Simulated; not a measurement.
# K4Dy4S7, r2SCAN: a self-consistent calculation at fixed positions

Program: an electronic-structure code (development build), plane waves with its own PAW datasets. The cell is a crystal's, with a point defect. It was generated, and needn't be a real material.

## Input

Lengths are in Å, energies in eV and positions fractional. Keys for the starting density, mixing and convergence are left out.

```yaml
crystal:
  lattice:
    - [3.942794, -6.827559, -0.015987]
    - [-2.001921, 1.137005, 7.146807]
    - [-3.934682, -6.822876, 0.019237]
  atoms:
    - { symbol: K, position: [0.993669, 0.005147, 0.004423] }
    - { symbol: K, position: [0.502421, 0.001171, 0.006618] }
    - { symbol: K, position: [0.498744, 0.014891, 0.504678] }
    - { symbol: K, position: [0.01129, 0.998934, 0.496397] }
    - { symbol: Dy, position: [0.494794, 0.490744, 0.258625], spin: 5.0 }
    - { symbol: Dy, position: [0.987239, 0.502139, 0.253523], spin: 5.0 }
    - { symbol: Dy, position: [0.002461, 0.511585, 0.738791], spin: 5.0 }
    - { symbol: Dy, position: [0.493239, 0.497854, 0.753919], spin: 5.0 }
    - { symbol: S, position: [0.727655, 0.710952, 0.389372] }
    - { symbol: S, position: [0.23853, 0.707171, 0.871323] }
    - { symbol: S, position: [0.739702, 0.704211, 0.884842] }
    - { symbol: S, position: [0.274336, 0.295826, 0.112222] }
    - { symbol: S, position: [0.762375, 0.297703, 0.113415] }
    - { symbol: S, position: [0.744283, 0.303109, 0.621963] }
    - { symbol: S, position: [0.278092, 0.303859, 0.605254] }
kpoints:
  mp_grid: { grid: [3, 3, 3], shift: [0.5, 0.0, 0.0] }
magnetization:
  spin_polarized: true
scf:
  occupations: { method: fermi_dirac }
hamiltonian:
  pseudopotentials: { kind: paw }
  xc: r2scan
basis:
  ecutwfc: 500
```

## Result

- Free energy: -55012.6612 eV per cell, -3667.5107 eV per atom (its zero depends on the PAW datasets)
- Energy extrapolated to zero smearing: -55012.5546 eV per cell
- Valence electrons: 158
- k-points at the start of the run: 14
- Spin: collinear
- Total spin moment of the cell: about 20.0 μB

Electrons near each atom are the smooth valence density's integral over a sphere (radii in Å: K 1.40, Dy 1.40, S 1.32). The spheres may overlap, only waves up to 11 Å⁻¹ are summed, and the values aren't ionic charges. The spin moments are the program's own, from other spheres that don't overlap.

| Atom | Electrons | Spin moment, μB |
|---|---|---|
| K 1 | 7.88 | 0.00 |
| K 2 | 7.87 | 0.01 |
| K 3 | 7.89 | 0.01 |
| K 4 | 7.86 | 0.01 |
| Dy 5 | 17.85 | 4.75 |
| Dy 6 | 17.78 | 4.71 |
| Dy 7 | 17.79 | 4.72 |
| Dy 8 | 17.87 | 4.80 |
| S 9 | 5.46 | 0.00 |
| S 10 | 5.46 | 0.00 |
| S 11 | 5.47 | 0.00 |
| S 12 | 5.47 | 0.00 |
| S 13 | 5.47 | -0.01 |
| S 14 | 5.50 | 0.00 |
| S 15 | 5.53 | 0.00 |

Long-wave Fourier components of the smooth valence density, as the integral over the cell of the density times exp(-iG·r), in electrons:

| h k l | d, Å | Re | Im |
|---|---|---|---|
| 0 1 0 | 7.138 | -51.3 | -5.60 |
| 1 0 1 | 6.741 | 5.20 | -2.61 |
| 0 0 1 | 6.726 | 1.46 | 3.47 |
| 1 0 0 | 6.490 | -2.23 | 4.98 |
| 1 -1 0 | 5.776 | 5.44 | -5.31 |
| 0 1 1 | 5.356 | -3.89 | 1.53 |
| 1 -1 1 | 5.337 | -4.14 | -1.36 |
| 1 1 1 | 4.557 | 0.69 | 3.69 |
| 0 1 -1 | 4.536 | 6.17 | 4.54 |
| 1 1 0 | 4.197 | -3.35 | 2.42 |
| 1 0 2 | 3.938 | -3.78 | -1.83 |
| 1 -1 -1 | 3.805 | -0.94 | 5.13 |
| 2 -1 1 | 3.804 | -1.87 | 4.06 |
| 2 0 1 | 3.796 | -1.33 | -1.51 |

This state isn't known to be the ground state. An open f shell has many self-consistent states, and a run often ends in a higher one.
